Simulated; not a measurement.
# ScK, r2SCAN: a self-consistent calculation at fixed positions

Program: an electronic-structure code (development build), plane waves with its own PAW datasets. The cell is a known structure type with other elements put in, at an estimated volume, with no exact symmetry. It was generated, and needn't be a real material.

## Input

Lengths are in Å, energies in eV and positions fractional. Keys for the starting density, mixing and convergence are left out.

```yaml
crystal:
  lattice:
    - [-0.04628711, 3.05803441, 3.08583646]
    - [3.06945952, -0.06340667, 3.10295602]
    - [2.96833508, 2.97402953, 0.03771777]
  atoms:
    - { symbol: Sc, position: [0.993331, 0.001102, 0.026519] }
    - { symbol: K, position: [0.49026, 0.496338, 0.512018] }
kpoints:
  mp_grid: { grid: [5, 5, 5], shift: [0.0, 0.5, 0.5] }
magnetization:
  spin_polarized: false
scf:
  occupations: { method: fermi_dirac }
  lower_state_search: "off"
hamiltonian:
  pseudopotentials: { kind: paw }
  xc: r2scan
basis:
  ecutwfc: 500
```

## Result

- Free energy: -3679.9885 eV per cell, -1839.9942 eV per atom (its zero depends on the PAW datasets)
- Energy extrapolated to zero smearing: -3679.9728 eV per cell
- Valence electrons: 20
- k-points at the start of the run: 63
- Spin: not polarised

Electrons near each atom are the smooth valence density's integral over a sphere (radii in Å: Sc 1.40, K 1.40). The spheres may overlap, only waves up to 11 Å⁻¹ are summed, and the values aren't ionic charges.

| Atom | Electrons |
|---|---|
| Sc 1 | 9.35 |
| K 2 | 8.03 |

Long-wave Fourier components of the smooth valence density, as its integral over the cell times exp(-iG·r), in electrons:

| h k l | d, Å | Re | Im |
|---|---|---|---|
| 0 1 0 | 3.597 | 1.39 | -0.18 |
| 1 0 0 | 3.571 | 1.38 | -0.05 |
| 1 1 1 | 3.498 | 1.29 | -0.96 |
| 0 0 1 | 3.441 | 1.25 | -0.72 |
| 1 1 0 | 3.075 | 11.3 | 0.64 |
| 1 0 1 | 3.045 | 11.1 | -0.85 |
| 0 1 1 | 3.039 | 11.1 | -1.34 |
| 1 -1 0 | 2.205 | 8.26 | 0.37 |
| 1 2 1 | 2.182 | 8.11 | -0.53 |
| 2 1 1 | 2.172 | 8.09 | -0.17 |
| 0 1 -1 | 2.156 | 7.96 | 1.07 |
| 1 0 -1 | 2.142 | 7.83 | 1.41 |
| 1 1 2 | 2.101 | 7.54 | -1.53 |
| 0 2 1 | 1.868 | 1.10 | -0.60 |

This state isn't known to be the ground state.
